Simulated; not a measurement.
# La3In, PBE: a self-consistent calculation at fixed positions

Program: an electronic-structure code (development build), plane waves with its own PAW datasets. The cell is disordered. It was generated, and needn't be a real material.

## Input

Lengths are in Å, energies in eV and positions fractional. Keys for the starting density, mixing and convergence are left out.

```yaml
crystal:
  lattice:
    - [5.079097, -0.789178, 0.739346]
    - [-0.583701, 5.923314, 0.284854]
    - [0.618512, 0.326975, 5.088706]
  atoms:
    - { symbol: La, position: [0.51636, 0.527687, 0.677884] }
    - { symbol: La, position: [0.398284, 0.113299, 0.280796] }
    - { symbol: La, position: [0.937574, 0.918434, 0.93216] }
    - { symbol: In, position: [0.1675, 0.575327, 0.26517] }
kpoints:
  mp_grid: { grid: [4, 3, 4], shift: [0.0, 0.5, 0.5] }
magnetization:
  spin_polarized: false
scf:
  occupations: { method: fermi_dirac }
  lower_state_search: "off"
hamiltonian:
  pseudopotentials: { kind: paw }
  xc: pbe
basis:
  ecutwfc: 420
```

## Result

- Free energy: -24347.9204 eV per cell, -6086.9801 eV per atom (its zero depends on the PAW datasets)
- Energy extrapolated to zero smearing: -24347.8318 eV per cell
- Valence electrons: 46
- k-points at the start of the run: 24
- Spin: not polarised

Electrons near each atom are the smooth valence density's integral over a sphere (radii in Å: La 1.40, In 1.40). The spheres may overlap, only waves up to 11 Å⁻¹ are summed, and the values aren't ionic charges.

| Atom | Electrons |
|---|---|
| La 1 | 8.26 |
| La 2 | 8.31 |
| La 3 | 8.26 |
| In 4 | 11.58 |

Long-wave Fourier components of the smooth valence density, as its integral over the cell times exp(-iG·r), in electrons:

| h k l | d, Å | Re | Im |
|---|---|---|---|
| 0 1 0 | 5.702 | -4.63 | 5.11 |
| 0 0 1 | 4.903 | 1.00 | -7.96 |
| 1 0 0 | 4.836 | -1.09 | -9.87 |
| 1 -1 0 | 4.319 | 3.17 | -1.21 |
| 0 1 1 | 4.073 | 5.59 | 3.39 |
| 1 0 1 | 4.065 | -5.09 | 0.23 |
| 1 -1 1 | 3.462 | 2.97 | 14.2 |
| 0 1 -1 | 3.442 | 6.94 | 0.73 |
| 1 1 0 | 3.271 | 2.17 | 10.8 |
| 1 1 1 | 3.176 | 9.31 | 12.1 |
| 1 -1 -1 | 3.058 | 2.44 | -12.8 |
| 1 0 -1 | 3.040 | 15.4 | 4.97 |
| 0 2 0 | 2.851 | 9.95 | -7.48 |
| 1 -2 0 | 2.818 | 8.00 | -6.84 |

This state isn't known to be the ground state.
